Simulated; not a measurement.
# Cd2Ca2Pb2, a composed functional: a self-consistent calculation at fixed positions

Program: an electronic-structure code (development build), plane waves with its own PAW datasets. The cell is a known structure type with other elements put in, then strained and with its atoms displaced. It was generated, and needn't be a real material.

## Input

Lengths are in Å, energies in eV and positions fractional. Keys for the starting density, mixing and convergence are left out.

```yaml
crystal:
  lattice:
    - [4.974784, -0.071916, -0.069344]
    - [-2.549673, 4.251484, 0.056785]
    - [-0.104065, 0.038319, 7.47407]
  atoms:
    - { symbol: Cd, position: [0.361504, 0.678644, 0.235403] }
    - { symbol: Cd, position: [0.67459, 0.331785, 0.75645] }
    - { symbol: Ca, position: [0.01336, 0.985865, 0.993332] }
    - { symbol: Ca, position: [0.009695, 0.017387, 0.480067] }
    - { symbol: Pb, position: [0.325799, 0.665847, 0.75075] }
    - { symbol: Pb, position: [0.633087, 0.301905, 0.2479] }
kpoints:
  mp_grid: { grid: [4, 4, 3], shift: [0.0, 0.0, 0.5] }
magnetization:
  spin_polarized: false
scf:
  occupations: { method: fermi_dirac }
  lower_state_search: "off"
hamiltonian:
  pseudopotentials: { kind: paw }
  xc: { exchange: r2scan, correlation: pbe }
basis:
  ecutwfc: 500
```

## Result

- Free energy: -44019.1879 eV per cell, -7336.5313 eV per atom (its zero depends on the PAW datasets)
- Energy extrapolated to zero smearing: -44019.1539 eV per cell
- Valence electrons: 88
- k-points at the start of the run: 26
- Spin: not polarised

Electrons near each atom are the smooth valence density's integral over a sphere (radii in Å: Cd 1.40, Ca 1.40, Pb 1.40). The spheres may overlap, only waves up to 11 Å⁻¹ are summed, and the values aren't ionic charges.

| Atom | Electrons |
|---|---|
| Cd 1 | 18.84 |
| Cd 2 | 18.81 |
| Ca 3 | 8.42 |
| Ca 4 | 8.39 |
| Pb 5 | 12.20 |
| Pb 6 | 12.24 |

Long-wave Fourier components of the smooth valence density, as the integral over the cell of the density times exp(-iG·r), in electrons:

| h k l | d, Å | Re | Im |
|---|---|---|---|
| 0 0 1 | 7.472 | 2.74 | -0.67 |
| 1 -1 0 | 4.338 | -11.9 | 0.07 |
| 1 0 0 | 4.229 | -15.1 | -0.48 |
| 0 1 0 | 4.214 | -9.20 | -0.51 |
| 1 -1 -1 | 3.800 | -11.9 | 2.43 |
| 0 0 2 | 3.736 | -35.6 | 0.48 |
| 1 0 -1 | 3.710 | 8.97 | -4.84 |
| 1 -1 1 | 3.705 | 9.87 | -3.90 |
| 0 1 1 | 3.686 | 9.30 | -1.19 |
| 0 1 -1 | 3.655 | -11.1 | 5.02 |
| 1 0 1 | 3.651 | -11.4 | 3.55 |
| 1 -1 -2 | 2.872 | 27.3 | -3.52 |
| 1 0 -2 | 2.826 | 34.7 | -4.36 |
| 0 1 2 | 2.809 | 30.6 | 2.54 |

This state isn't known to be the ground state.
